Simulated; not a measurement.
# LaHg2, LDA: a self-consistent calculation at fixed positions

Program: an electronic-structure code (development build), plane waves with its own PAW datasets. The cell is a slab in vacuum. It was generated, and needn't be a real material.

## Input

Lengths are in Å, energies in eV and positions fractional. Keys for the starting density, mixing and convergence are left out.

```yaml
crystal:
  lattice:
    - [4.933126, 0.0, 0.0]
    - [0.003408, 3.587014, 0.0]
    - [0.0, 0.0, 19.88491955]
  atoms:
    - { symbol: La, position: [0.418314, 0.995417, 0.57254039] }
    - { symbol: Hg, position: [0.379013, 0.536901, 0.42745961] }
    - { symbol: Hg, position: [0.951132, 0.555268, 0.49885552] }
kpoints:
  mp_grid: { grid: [4, 5, 1], shift: [0.0, 0.5, 0.0] }
magnetization:
  spin_polarized: false
scf:
  occupations: { method: cold, width: 0.1814 }
  lower_state_search: "off"
hamiltonian:
  pseudopotentials: { kind: paw }
  xc: lda
efield:
  axis: 3
  dipole_correction: true
basis:
  ecutwfc: 420
```

## Result

- Free energy: -33119.4737 eV per cell, -11039.8246 eV per atom (its zero depends on the PAW datasets)
- Energy extrapolated to zero smearing: -33119.4636 eV per cell
- Valence electrons: 51
- k-points at the start of the run: 11
- Spin: not polarised

Electrons near each atom are the smooth valence density's integral over a sphere (radii in Å: La 1.40, Hg 1.40). The spheres may overlap, only waves up to 11 Å⁻¹ are summed, and the values aren't ionic charges.

| Atom | Electrons |
|---|---|
| La 1 | 8.19 |
| Hg 2 | 18.59 |
| Hg 3 | 18.67 |

Long-wave Fourier components of the smooth valence density, as its integral over the cell times exp(-iG·r), in electrons:

| h k l | d, Å | Re | Im |
|---|---|---|---|
| 0 0 1 | 19.885 | -47.1 | -4.16 |
| 0 0 2 | 9.943 | 36.8 | 7.60 |
| 0 0 3 | 6.628 | -23.5 | -9.53 |
| 0 0 4 | 4.971 | 10.8 | 9.42 |
| 1 0 0 | 4.933 | -2.31 | -9.84 |
| 1 0 1 | 4.788 | -2.99 | 10.7 |
| 1 0 -1 | 4.788 | 3.87 | 5.74 |
| 1 0 2 | 4.419 | 10.6 | -8.34 |
| 1 0 -2 | 4.419 | -1.48 | 0.52 |
| 0 0 5 | 3.977 | -1.42 | -7.37 |
| 1 0 3 | 3.957 | -18.2 | 3.61 |
| 1 0 -3 | 3.957 | -3.78 | -7.15 |
| 0 1 0 | 3.587 | -22.2 | 8.27 |
| 0 1 1 | 3.530 | 22.5 | 0.31 |

This state isn't known to be the ground state.
